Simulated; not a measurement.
# In2Ge2O7, r2SCAN: a self-consistent calculation at fixed positions

Program: an electronic-structure code (development build), plane waves with its own PAW datasets. The cell matches entry 8100988 of the Crystallography Open Database, at 1.025 times its volume per atom.

## Input

Lengths are in Å, energies in eV and positions fractional. Keys for the starting density, mixing and convergence are left out.

```yaml
crystal:
  lattice:
    - [3.35088001, 4.42263733, 0.0]
    - [3.35088001, -4.42263733, 0.0]
    - [1.07321926, 0.0, -4.84097556]
  atoms:
    - { symbol: In, position: [0.30714, 0.69286, 0.0] }
    - { symbol: In, position: [0.69286, 0.30714, 0.0] }
    - { symbol: Ge, position: [0.23254, 0.23254, 0.59248] }
    - { symbol: Ge, position: [0.76746, 0.76746, 0.40752] }
    - { symbol: O, position: [0.0, 0.0, 0.5] }
    - { symbol: O, position: [0.4084, 0.4084, 0.2718] }
    - { symbol: O, position: [0.5916, 0.5916, 0.7282] }
    - { symbol: O, position: [0.4049, 0.0733, 0.7879] }
    - { symbol: O, position: [0.9267, 0.5951, 0.2121] }
    - { symbol: O, position: [0.5951, 0.9267, 0.2121] }
    - { symbol: O, position: [0.0733, 0.4049, 0.7879] }
kpoints:
  mp_grid: { grid: [4, 4, 4], shift: [0.5, 0.5, 0.5] }
magnetization:
  spin_polarized: false
scf:
  occupations: { method: fermi_dirac }
  lower_state_search: "off"
hamiltonian:
  pseudopotentials: { kind: paw }
  xc: r2scan
basis:
  ecutwfc: 500
```

## Result

- Free energy: -23811.5329 eV per cell, -2164.6848 eV per atom (its zero depends on the PAW datasets)
- Energy extrapolated to zero smearing: -23811.5329 eV per cell
- Valence electrons: 96
- k-points at the start of the run: 20
- Spin: not polarised

Electrons near each atom are the smooth valence density's integral over a sphere (radii in Å: In 1.40, Ge 1.40, O 0.95). The spheres may overlap, only waves up to 11 Å⁻¹ are summed, and the values aren't ionic charges.

| Atom | Electrons |
|---|---|
| In 1 | 11.50 |
| In 2 | 11.50 |
| Ge 3 | 14.96 |
| Ge 4 | 14.96 |
| O 5 | 5.93 |
| O 6 | 5.81 |
| O 7 | 5.81 |
| O 8 | 5.79 |
| O 9 | 5.79 |
| O 10 | 5.79 |
| O 11 | 5.79 |

Long-wave Fourier components of the smooth valence density, as its integral over the cell times exp(-iG·r), in electrons:

| h k l | d, Å | Re | Im |
|---|---|---|---|
| 0 1 0 | 5.260 | -7.67 | 0.00 |
| 1 0 0 | 5.260 | -7.67 | 0.00 |
| 0 0 1 | 4.841 | -1.08 | 0.00 |
| 1 -1 0 | 4.423 | 13.5 | 0.00 |
| 0 1 1 | 3.918 | 4.06 | 0.00 |
| 1 0 1 | 3.918 | 4.06 | 0.00 |
| 0 1 -1 | 3.288 | -26.0 | 0.00 |
| 1 0 -1 | 3.288 | -26.0 | 0.00 |
| 1 1 0 | 3.272 | -13.6 | 0.00 |
| 1 -1 1 | 3.265 | -36.7 | 0.00 |
| 1 -1 -1 | 3.265 | -36.7 | 0.00 |
| 1 1 1 | 3.032 | 34.1 | 0.00 |
| 1 -2 0 | 2.688 | 9.99 | 0.00 |
| 2 -1 0 | 2.688 | 9.99 | 0.00 |

This state isn't known to be the ground state.
